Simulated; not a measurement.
# ReTa6YSr2, a composed functional: a self-consistent calculation at fixed positions

Program: an electronic-structure code (development build), plane waves with its own PAW datasets. The cell is disordered. It was generated, and needn't be a real material.

## Input

Lengths are in Å, energies in eV and positions fractional. Keys for the starting density, mixing and convergence are left out.

```yaml
crystal:
  lattice:
    - [5.389119, 0.324745, -1.65096]
    - [-0.045411, 6.37024, 0.91965]
    - [0.615775, 0.366956, 5.752796]
  atoms:
    - { symbol: Re, position: [0.346401, 0.629565, 0.196541] }
    - { symbol: Ta, position: [0.234583, 0.696539, 0.72458] }
    - { symbol: Ta, position: [0.409885, 0.282985, 0.527943] }
    - { symbol: Ta, position: [0.784352, 0.554988, 0.62704] }
    - { symbol: Ta, position: [0.081969, 0.941398, 0.253958] }
    - { symbol: Ta, position: [0.224426, 0.305406, 0.003202] }
    - { symbol: Ta, position: [0.673445, 0.834256, 0.887008] }
    - { symbol: "Y", position: [0.988002, 0.097139, 0.64947] }
    - { symbol: Sr, position: [0.768912, 0.422339, 0.185979] }
    - { symbol: Sr, position: [0.59063, 0.985525, 0.294194] }
kpoints:
  mp_grid: { grid: [3, 3, 3], shift: [0.0, 0.5, 0.0] }
magnetization:
  spin_polarized: false
scf:
  occupations: { method: methfessel_paxton, width: 0.2353 }
  lower_state_search: "off"
hamiltonian:
  pseudopotentials: { kind: paw }
  xc: { exchange: r2scan, correlation: pbe }
basis:
  ecutwfc: 500
```

## Result

- Free energy: -81485.9999 eV per cell, -8148.6000 eV per atom (its zero depends on the PAW datasets)
- Energy extrapolated to zero smearing: -81486.0033 eV per cell
- Valence electrons: 124
- k-points at the start of the run: 14
- Spin: not polarised

Electrons near each atom are the smooth valence density's integral over a sphere (radii in Å: Re 1.40, Ta 1.40, Y 1.40, Sr 1.40). The spheres may overlap, only waves up to 11 Å⁻¹ are summed, and the values aren't ionic charges.

| Atom | Electrons |
|---|---|
| Re 1 | 13.97 |
| Ta 2 | 11.36 |
| Ta 3 | 11.26 |
| Ta 4 | 11.28 |
| Ta 5 | 11.44 |
| Ta 6 | 11.42 |
| Ta 7 | 11.33 |
| Y 8 | 9.37 |
| Sr 9 | 8.49 |
| Sr 10 | 8.66 |

Long-wave Fourier components of the smooth valence density, as its integral over the cell times exp(-iG·r), in electrons:

| h k l | d, Å | Re | Im |
|---|---|---|---|
| 0 1 0 | 6.294 | -4.77 | 7.69 |
| 0 0 1 | 5.571 | -1.21 | -3.51 |
| 1 0 0 | 5.542 | -3.75 | -9.87 |
| 0 1 1 | 4.686 | -4.45 | 2.63 |
| 1 0 -1 | 4.368 | 5.88 | -11.3 |
| 1 1 0 | 4.262 | 5.01 | 0.22 |
| 1 -1 0 | 4.064 | 11.5 | 5.71 |
| 1 -1 -1 | 3.821 | 2.47 | 13.9 |
| 0 1 -1 | 3.797 | 0.52 | 9.24 |
| 1 0 1 | 3.600 | -6.13 | 1.87 |
| 1 1 -1 | 3.394 | -7.42 | 8.88 |
| 1 1 1 | 3.376 | -6.43 | -12.3 |
| 0 2 0 | 3.147 | -1.00 | 0.23 |
| 0 2 1 | 3.024 | 2.16 | -3.57 |

This state isn't known to be the ground state.
